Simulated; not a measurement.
# Ca2Na2C3O9, PBE: a self-consistent calculation at fixed positions

Program: an electronic-structure code (development build), plane waves with its own PAW datasets. The cell is strained, with displaced atoms. It was generated, and needn't be a real material.

## Input

Lengths are in Å, energies in eV and positions fractional. Keys for the starting density, mixing and convergence are left out.

```yaml
crystal:
  lattice:
    - [-4.918999, -0.036354, 0.019413]
    - [-0.054482, -5.507955, 3.526119]
    - [0.026588, 5.48447, 3.489669]
  atoms:
    - { symbol: Ca, position: [0.501974, 0.78083, 0.219938] }
    - { symbol: Ca, position: [0.490168, 0.217904, 0.793172] }
    - { symbol: Na, position: [0.014342, 0.930997, 0.939833] }
    - { symbol: Na, position: [0.489591, 0.614461, 0.611163] }
    - { symbol: C, position: [0.995365, 0.871626, 0.471346] }
    - { symbol: C, position: [0.015449, 0.471586, 0.880244] }
    - { symbol: O, position: [0.007168, 0.877393, 0.258343] }
    - { symbol: O, position: [0.010208, 0.28648, 0.881545] }
    - { symbol: O, position: [0.782218, 0.880583, 0.560443] }
    - { symbol: O, position: [0.216311, 0.571587, 0.87752] }
    - { symbol: O, position: [0.234166, 0.86175, 0.562703] }
    - { symbol: O, position: [0.789478, 0.569693, 0.882555] }
    - { symbol: C, position: [0.48348, 0.242236, 0.248163] }
    - { symbol: O, position: [0.496802, 0.047007, 0.059593] }
    - { symbol: O, position: [0.523558, 0.232799, 0.409952] }
    - { symbol: O, position: [0.507696, 0.419079, 0.205525] }
kpoints:
  mp_grid: { grid: [4, 3, 3], shift: [0.0, 0.0, 0.0] }
magnetization:
  spin_polarized: false
scf:
  occupations: { method: fermi_dirac }
  lower_state_search: "off"
hamiltonian:
  pseudopotentials: { kind: paw }
  xc: pbe
basis:
  ecutwfc: 420
```

## Result

- Free energy: -12474.2778 eV per cell, -779.6424 eV per atom (its zero depends on the PAW datasets)
- Energy extrapolated to zero smearing: -12474.2778 eV per cell
- Valence electrons: 104
- k-points at the start of the run: 19
- Spin: not polarised

Electrons near each atom are the smooth valence density's integral over a sphere (radii in Å: Ca 1.40, Na 1.40, C 1.06, O 0.95). The spheres may overlap, only waves up to 11 Å⁻¹ are summed, and the values aren't ionic charges.

| Atom | Electrons |
|---|---|
| Ca 1 | 8.55 |
| Ca 2 | 8.49 |
| Na 3 | 8.37 |
| Na 4 | 8.54 |
| C 5 | 5.89 |
| C 6 | 6.78 |
| O 7 | 5.82 |
| O 8 | 6.09 |
| O 9 | 6.13 |
| O 10 | 6.15 |
| O 11 | 5.94 |
| O 12 | 6.03 |
| C 13 | 6.66 |
| O 14 | 5.93 |
| O 15 | 6.30 |
| O 16 | 5.97 |

Long-wave Fourier components of the smooth valence density, as the integral over the cell of the density times exp(-iG·r), in electrons:

| h k l | d, Å | Re | Im |
|---|---|---|---|
| 0 1 0 | 5.931 | 5.12 | 8.79 |
| 0 0 1 | 5.896 | 8.16 | 6.06 |
| 0 1 -1 | 5.496 | -8.25 | 0.33 |
| 1 0 0 | 4.918 | -13.7 | -1.87 |
| 1 1 0 | 3.813 | 10.1 | 11.7 |
| 1 0 -1 | 3.779 | 8.63 | -13.2 |
| 1 0 1 | 3.775 | 12.2 | 10.5 |
| 1 -1 0 | 3.759 | 8.11 | -11.7 |
| 1 1 -1 | 3.692 | -12.9 | 1.31 |
| 1 -1 1 | 3.639 | -11.3 | -3.27 |
| 0 1 1 | 3.508 | -1.72 | -17.2 |
| 0 2 -1 | 3.256 | -1.50 | -10.3 |
| 0 1 -2 | 3.239 | -4.17 | 12.7 |
| 0 2 0 | 2.966 | -2.20 | 9.69 |

This state isn't known to be the ground state.
